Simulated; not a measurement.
# S2Sn2, PBE: a self-consistent calculation at fixed positions

Program: an electronic-structure code (development build), plane waves with its own PAW datasets. The cell is a known structure type with other elements put in, then strained and with its atoms displaced. It was generated, and needn't be a real material.

## Input

Lengths are in Å, energies in eV and positions fractional. Keys for the starting density, mixing and convergence are left out.

```yaml
crystal:
  lattice:
    - [1.898597, 3.399594, 0.015868]
    - [-1.989274, 3.451946, -0.012069]
    - [0.089172, -2.279218, 8.341232]
  atoms:
    - { symbol: S, position: [0.615371, 0.61464, 0.844461] }
    - { symbol: S, position: [0.853541, 0.884108, 0.54113] }
    - { symbol: Sn, position: [0.994309, 0.994286, 0.96154] }
    - { symbol: Sn, position: [0.124132, 0.221196, 0.321067] }
kpoints:
  mp_grid: { grid: [5, 5, 2], shift: [0.0, 0.0, 0.0] }
magnetization:
  spin_polarized: false
scf:
  occupations: { method: fermi_dirac }
  lower_state_search: "off"
hamiltonian:
  pseudopotentials: { kind: paw }
  xc: pbe
basis:
  ecutwfc: 420
```

## Result

- Free energy: -13852.1516 eV per cell, -3463.0379 eV per atom (its zero depends on the PAW datasets)
- Energy extrapolated to zero smearing: -13852.1142 eV per cell
- Valence electrons: 40
- k-points at the start of the run: 26
- Spin: not polarised

Electrons near each atom are the smooth valence density's integral over a sphere (radii in Å: S 1.32, Sn 1.40). The spheres may overlap, only waves up to 11 Å⁻¹ are summed, and the values aren't ionic charges.

| Atom | Electrons |
|---|---|
| S 1 | 5.41 |
| S 2 | 5.05 |
| Sn 3 | 12.34 |
| Sn 4 | 12.01 |

Long-wave Fourier components of the smooth valence density, as its integral over the cell times exp(-iG·r), in electrons:

| h k l | d, Å | Re | Im |
|---|---|---|---|
| 0 0 1 | 8.342 | 4.58 | -2.59 |
| 0 0 2 | 4.171 | 4.72 | 14.2 |
| 1 1 -1 | 3.393 | 16.3 | -7.92 |
| 0 1 0 | 3.383 | 10.5 | -4.24 |
| 1 0 0 | 3.318 | 14.6 | -1.36 |
| 0 1 -1 | 3.309 | 14.4 | 3.95 |
| 1 1 0 | 3.304 | 3.98 | -6.70 |
| 1 0 -1 | 3.219 | 10.5 | 6.70 |
| 1 1 -2 | 3.002 | 1.23 | 7.36 |
| 0 1 1 | 2.986 | -4.78 | 2.39 |
| 1 0 1 | 2.964 | -4.23 | -2.76 |
| 0 1 -2 | 2.839 | 3.16 | 3.78 |
| 1 1 1 | 2.828 | 5.24 | 5.57 |
| 0 0 3 | 2.781 | 9.26 | 8.78 |

This state isn't known to be the ground state.
